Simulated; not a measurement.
# Li2La2Ti2O8, r2SCAN: a self-consistent calculation at fixed positions

Program: an electronic-structure code (development build), plane waves with its own PAW datasets. The cell matches entry 1544429 of the Crystallography Open Database, at 1.033 times its volume per atom.

## Input

Lengths are in Å, energies in eV and positions fractional. Keys for the starting density, mixing and convergence are left out.

```yaml
crystal:
  lattice:
    - [3.81264805, 0.0, 0.0]
    - [0.0, 3.81264805, 0.0]
    - [0.0, 0.0, 12.21375605]
  atoms:
    - { symbol: Li, position: [0.0, 0.0, 0.0] }
    - { symbol: Li, position: [0.5, 0.5, 0.0] }
    - { symbol: La, position: [0.0, 0.5, 0.3802] }
    - { symbol: La, position: [0.5, 0.0, 0.6198] }
    - { symbol: Ti, position: [0.0, 0.5, 0.795] }
    - { symbol: Ti, position: [0.5, 0.0, 0.205] }
    - { symbol: O, position: [0.0, 0.0, 0.757] }
    - { symbol: O, position: [0.5, 0.5, 0.757] }
    - { symbol: O, position: [0.5, 0.5, 0.243] }
    - { symbol: O, position: [0.0, 0.0, 0.243] }
    - { symbol: O, position: [0.0, 0.5, 0.582] }
    - { symbol: O, position: [0.5, 0.0, 0.418] }
    - { symbol: O, position: [0.0, 0.5, 0.941] }
    - { symbol: O, position: [0.5, 0.0, 0.059] }
kpoints:
  mp_grid: { grid: [5, 5, 2], shift: [0.5, 0.5, 0.5] }
magnetization:
  spin_polarized: true
scf:
  occupations: { method: fermi_dirac }
hamiltonian:
  pseudopotentials: { kind: paw }
  xc: r2scan
basis:
  ecutwfc: 500
```

## Result

- Free energy: -22522.4945 eV per cell, -1608.7496 eV per atom (its zero depends on the PAW datasets)
- Energy extrapolated to zero smearing: -22522.4945 eV per cell
- Valence electrons: 100
- k-points at the start of the run: 6
- Spin: collinear, with every site's spin moment under 0.01 μB

Electrons near each atom are the smooth valence density's integral over a sphere (radii in Å: Li 1.40, La 1.40, Ti 1.40, O 0.95). The spheres may overlap, only waves up to 11 Å⁻¹ are summed, and the values aren't ionic charges.

| Atom | Electrons |
|---|---|
| Li 1 | 3.26 |
| Li 2 | 3.26 |
| La 3 | 8.15 |
| La 4 | 8.15 |
| Ti 5 | 12.00 |
| Ti 6 | 12.00 |
| O 7 | 5.78 |
| O 8 | 5.78 |
| O 9 | 5.78 |
| O 10 | 5.78 |
| O 11 | 5.64 |
| O 12 | 5.64 |
| O 13 | 5.77 |
| O 14 | 5.77 |

Long-wave Fourier components of the smooth valence density, as its integral over the cell times exp(-iG·r), in electrons:

| h k l | d, Å | Re | Im |
|---|---|---|---|
| 0 0 1 | 12.214 | -0.98 | 0.00 |
| 0 0 2 | 6.107 | -19.5 | 0.00 |
| 0 0 3 | 4.071 | 0.63 | 0.00 |
| 0 1 1 | 3.639 | 0.00 | -17.0 |
| 0 1 -1 | 3.639 | 0.00 | 17.0 |
| 1 0 1 | 3.639 | 0.00 | 17.0 |
| 1 0 -1 | 3.639 | 0.00 | -17.0 |
| 0 1 2 | 3.234 | 0.00 | -15.4 |
| 0 1 -2 | 3.234 | 0.00 | 15.4 |
| 1 0 2 | 3.234 | 0.00 | 15.4 |
| 1 0 -2 | 3.234 | 0.00 | -15.4 |
| 0 0 4 | 3.053 | 16.4 | 0.00 |
| 0 1 3 | 2.783 | 0.00 | -2.21 |
| 0 1 -3 | 2.783 | 0.00 | 2.21 |

This state isn't known to be the ground state.
